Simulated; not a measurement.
# O8YCu4Ba2, PBE +U: a self-consistent calculation at fixed positions

Program: an electronic-structure code (development build), plane waves with its own PAW datasets. The cell is strained, with displaced atoms. It was generated, and needn't be a real material.

## Input

Lengths are in Å, energies in eV and positions fractional. Keys for the starting density, mixing and convergence are left out.

```yaml
crystal:
  lattice:
    - [-3.926675, 0.054309, -0.028393]
    - [0.054737, -3.956225, -0.012225]
    - [0.073231, 2.021088, 14.016413]
  atoms:
    - { symbol: O, position: [0.97045, 0.134148, 0.287952] }
    - { symbol: O, position: [0.995037, 0.849588, 0.711809] }
    - { symbol: O, position: [0.990942, 0.74288, 0.437994] }
    - { symbol: O, position: [0.020766, 0.260438, 0.565455] }
    - { symbol: "Y", position: [0.494086, 0.495449, 0.996394] }
    - { symbol: Cu, position: [0.01625, 0.071076, 0.122915], spin: 1.0 }
    - { symbol: Cu, position: [0.012927, 0.952385, 0.874197], spin: 1.0 }
    - { symbol: O, position: [0.481616, 0.029362, 0.102306] }
    - { symbol: O, position: [0.504628, 0.941767, 0.894579] }
    - { symbol: Ba, position: [0.491421, 0.613616, 0.270653] }
    - { symbol: Ba, position: [0.483402, 0.353189, 0.738012] }
    - { symbol: O, position: [0.997251, 0.571726, 0.103735] }
    - { symbol: O, position: [0.004739, 0.486993, 0.894187] }
    - { symbol: Cu, position: [0.007485, 0.208054, 0.427168], spin: -1.0 }
    - { symbol: Cu, position: [0.009687, 0.800956, 0.581057], spin: -1.0 }
kpoints:
  mp_grid: { grid: [5, 5, 2], shift: [0.0, 0.0, 0.0] }
magnetization:
  spin_polarized: true
scf:
  occupations: { method: fermi_dirac, width: 0.0186 }
hamiltonian:
  pseudopotentials: { kind: paw }
  xc: pbe
  hubbard:
    projectors: all-electron-ortho-atomic
    sites:
      - { species: Cu, l: d, u_eff: 6.13 }
      - { species: O, l: p, u_eff: 5.07 }
total_charge: 1
basis:
  ecutwfc: 420
```

## Result

- Free energy: -46781.1445 eV per cell, -3118.7430 eV per atom (its zero depends on the PAW datasets)
- Energy extrapolated to zero smearing: -46781.1431 eV per cell
- Valence electrons: 154
- k-points at the start of the run: 26
- Spin: collinear
- Total spin moment of the cell: about 1.4 μB

Electrons near each atom are the smooth valence density's integral over a sphere (radii in Å: O 0.95, Y 1.40, Cu 1.40, Ba 1.40). The spheres may overlap, only waves up to 11 Å⁻¹ are summed, and the values aren't ionic charges. The spin moments are the program's own, from other spheres that don't overlap.

| Atom | Electrons | Spin moment, μB |
|---|---|---|
| O 1 | 5.54 | 0.47 |
| O 2 | 5.63 | 0.17 |
| O 3 | 5.64 | 0.00 |
| O 4 | 5.64 | -0.06 |
| Y 5 | 8.68 | -0.01 |
| Cu 6 | 18.84 | 0.68 |
| Cu 7 | 18.82 | 0.68 |
| O 8 | 5.70 | 0.12 |
| O 9 | 5.72 | 0.09 |
| Ba 10 | 7.31 | -0.01 |
| Ba 11 | 7.33 | 0.00 |
| O 12 | 5.69 | 0.13 |
| O 13 | 5.72 | 0.09 |
| Cu 14 | 18.83 | -0.56 |
| Cu 15 | 18.95 | -0.53 |

Long-wave Fourier components of the smooth valence density, as its integral over the cell times exp(-iG·r), in electrons:

| h k l | d, Å | Re | Im |
|---|---|---|---|
| 0 0 1 | 14.009 | 7.13 | 1.70 |
| 0 0 2 | 7.005 | 17.9 | 0.07 |
| 0 0 3 | 4.670 | -21.2 | -0.26 |
| 1 0 0 | 3.925 | 66.9 | -5.45 |
| 0 1 -1 | 3.920 | 24.5 | -0.46 |
| 0 1 0 | 3.913 | 30.8 | -0.17 |
| 1 0 -1 | 3.794 | -23.9 | -2.00 |
| 1 0 1 | 3.765 | -21.8 | -0.12 |
| 0 1 -2 | 3.650 | -8.65 | 0.78 |
| 0 1 1 | 3.634 | -12.6 | 1.75 |
| 0 0 4 | 3.502 | -39.0 | -0.78 |
| 1 0 -2 | 3.446 | 19.8 | -0.01 |
| 1 0 2 | 3.403 | 15.7 | -3.59 |
| 0 1 -3 | 3.241 | 3.53 | 2.88 |

This state isn't known to be the ground state.
